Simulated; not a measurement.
# Ba2Cr2P2Cl2, PBE with on-site exact exchange: a self-consistent calculation at fixed positions

Program: an electronic-structure code (development build), plane waves with its own PAW datasets. The cell is a known structure type with other elements put in, at an estimated volume. It was generated, and needn't be a real material.

## Input

Lengths are in Å, energies in eV and positions fractional. Keys for the starting density, mixing and convergence are left out.

```yaml
crystal:
  lattice:
    - [4.33289656, 0.0, 0.0]
    - [0.0, 4.33289656, 0.0]
    - [0.0, 0.0, 9.85917029]
  atoms:
    - { symbol: Ba, position: [0.25, 0.25, 0.33177] }
    - { symbol: Ba, position: [0.75, 0.75, 0.66823] }
    - { symbol: Cr, position: [0.25, 0.75, 0.0] }
    - { symbol: Cr, position: [0.75, 0.25, 0.0] }
    - { symbol: P, position: [0.75, 0.75, 0.1491] }
    - { symbol: P, position: [0.25, 0.25, 0.8509] }
    - { symbol: Cl, position: [0.25, 0.75, 0.5] }
    - { symbol: Cl, position: [0.75, 0.25, 0.5] }
kpoints:
  mp_grid: { grid: [4, 4, 2], shift: [0.5, 0.5, 0.0] }
magnetization:
  spin_polarized: true
scf:
  occupations: { method: fermi_dirac }
hamiltonian:
  pseudopotentials: { kind: paw }
  xc: pbe
  hubbard:
    projectors: all-electron-ortho-atomic
    sites: [{ species: Cr, l: d, exx: { coeff: 0.28 } }]
basis:
  ecutwfc: 420
```

## Result

- Free energy: -22320.7558 eV per cell, -2790.0945 eV per atom (its zero depends on the PAW datasets)
- Energy extrapolated to zero smearing: -22320.7096 eV per cell
- Valence electrons: 72
- k-points at the start of the run: 16 (the crystal's symmetry wasn't imposed)
- Spin: collinear
- Total spin moment of the cell: about 8.0 μB

Electrons near each atom are the smooth valence density's integral over a sphere (radii in Å: Ba 1.40, Cr 1.40, P 1.39, Cl 1.28). The spheres may overlap, only waves up to 11 Å⁻¹ are summed, and the values aren't ionic charges. The spin moments are the program's own, from other spheres that don't overlap.

| Atom | Electrons | Spin moment, μB |
|---|---|---|
| Ba 1 | 7.51 | 0.01 |
| Ba 2 | 7.51 | 0.01 |
| Cr 3 | 13.00 | 3.72 |
| Cr 4 | 13.00 | 3.72 |
| P 5 | 4.46 | -0.28 |
| P 6 | 4.46 | -0.28 |
| Cl 7 | 6.46 | 0.00 |
| Cl 8 | 6.46 | 0.00 |

Long-wave Fourier components of the smooth valence density, as its integral over the cell times exp(-iG·r), in electrons:

| h k l | d, Å | Re | Im |
|---|---|---|---|
| 0 0 1 | 9.859 | 10.4 | 0.00 |
| 0 0 2 | 4.930 | 25.7 | 0.00 |
| 0 1 1 | 3.967 | -4.32 | 0.00 |
| 0 1 -1 | 3.967 | 4.32 | 0.00 |
| 1 0 1 | 3.967 | -4.32 | 0.00 |
| 1 0 -1 | 3.967 | 4.32 | 0.00 |
| 0 0 3 | 3.286 | 15.7 | 0.00 |
| 0 1 2 | 3.254 | 10.9 | 0.00 |
| 0 1 -2 | 3.254 | -10.9 | 0.00 |
| 1 0 2 | 3.254 | 10.9 | 0.00 |
| 1 0 -2 | 3.254 | -10.9 | 0.00 |
| 1 1 0 | 3.064 | 15.4 | 0.00 |
| 1 -1 0 | 3.064 | -15.4 | 0.00 |
| 1 1 1 | 2.926 | 12.8 | 0.00 |

This state isn't known to be the ground state.
